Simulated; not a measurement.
# Tm4Cd8, r2SCAN: a self-consistent calculation at fixed positions

Program: an electronic-structure code (development build), plane waves with its own PAW datasets. The cell is disordered. It was generated, and needn't be a real material.

## Input

Lengths are in Å, energies in eV and positions fractional. Keys for the starting density, mixing and convergence are left out.

```yaml
crystal:
  lattice:
    - [6.721622, 1.050376, 0.394063]
    - [1.35501, 8.275135, -0.583215]
    - [-0.318302, 0.71973, 5.36177]
  atoms:
    - { symbol: Tm, position: [0.510889, 0.337735, 0.211524] }
    - { symbol: Tm, position: [0.983225, 0.037323, 0.73716] }
    - { symbol: Tm, position: [0.068655, 0.406821, 0.893375] }
    - { symbol: Tm, position: [0.482557, 0.106714, 0.751572] }
    - { symbol: Cd, position: [0.032887, 0.556835, 0.382031] }
    - { symbol: Cd, position: [0.66165, 0.638985, 0.14362] }
    - { symbol: Cd, position: [0.775089, 0.760664, 0.704603] }
    - { symbol: Cd, position: [0.030195, 0.874261, 0.247473] }
    - { symbol: Cd, position: [0.399994, 0.832948, 0.47414] }
    - { symbol: Cd, position: [0.200827, 0.154061, 0.313393] }
    - { symbol: Cd, position: [0.667943, 0.390562, 0.701556] }
    - { symbol: Cd, position: [0.331131, 0.637498, 0.863609] }
kpoints:
  mp_grid: { grid: [3, 3, 4], shift: [0.0, 0.5, 0.0] }
magnetization:
  spin_polarized: false
scf:
  occupations: { method: fermi_dirac }
  lower_state_search: standard
hamiltonian:
  pseudopotentials: { kind: paw }
  xc: r2scan
basis:
  ecutwfc: 500
```

## Result

- Free energy: -117832.3992 eV per cell, -9819.3666 eV per atom (its zero depends on the PAW datasets)
- Energy extrapolated to zero smearing: -117831.7685 eV per cell
- Valence electrons: 252
- k-points at the start of the run: 19
- Spin: not polarised

Electrons near each atom are the smooth valence density's integral over a sphere (radii in Å: Tm 1.40, Cd 1.40). The spheres may overlap, only waves up to 11 Å⁻¹ are summed, and the values aren't ionic charges.

| Atom | Electrons |
|---|---|
| Tm 1 | 20.93 |
| Tm 2 | 20.91 |
| Tm 3 | 20.98 |
| Tm 4 | 20.95 |
| Cd 5 | 18.90 |
| Cd 6 | 18.92 |
| Cd 7 | 18.93 |
| Cd 8 | 18.83 |
| Cd 9 | 18.97 |
| Cd 10 | 18.93 |
| Cd 11 | 18.93 |
| Cd 12 | 18.89 |

Long-wave Fourier components of the smooth valence density, as the integral over the cell of the density times exp(-iG·r), in electrons:

| h k l | d, Å | Re | Im |
|---|---|---|---|
| 0 1 0 | 7.991 | -13.3 | 7.64 |
| 1 0 0 | 6.486 | 0.09 | -9.21 |
| 1 1 0 | 6.018 | -3.62 | -6.45 |
| 0 0 1 | 5.412 | -5.50 | 17.6 |
| 0 1 1 | 4.586 | -19.5 | 0.76 |
| 1 -1 0 | 4.417 | 21.0 | -26.3 |
| 0 1 -1 | 4.382 | -33.1 | -20.9 |
| 1 0 1 | 4.163 | -24.1 | -2.71 |
| 1 0 -1 | 4.147 | 19.9 | 7.36 |
| 1 1 1 | 4.107 | 3.24 | 10.3 |
| 0 2 0 | 3.995 | -0.45 | -2.07 |
| 1 2 0 | 3.991 | 25.0 | -0.88 |
| 1 1 -1 | 3.945 | 8.76 | 8.56 |
| 1 -1 -1 | 3.464 | 45.3 | 38.9 |

This state isn't known to be the ground state. Spin polarisation was switched off, and a magnetic state may lie much lower.
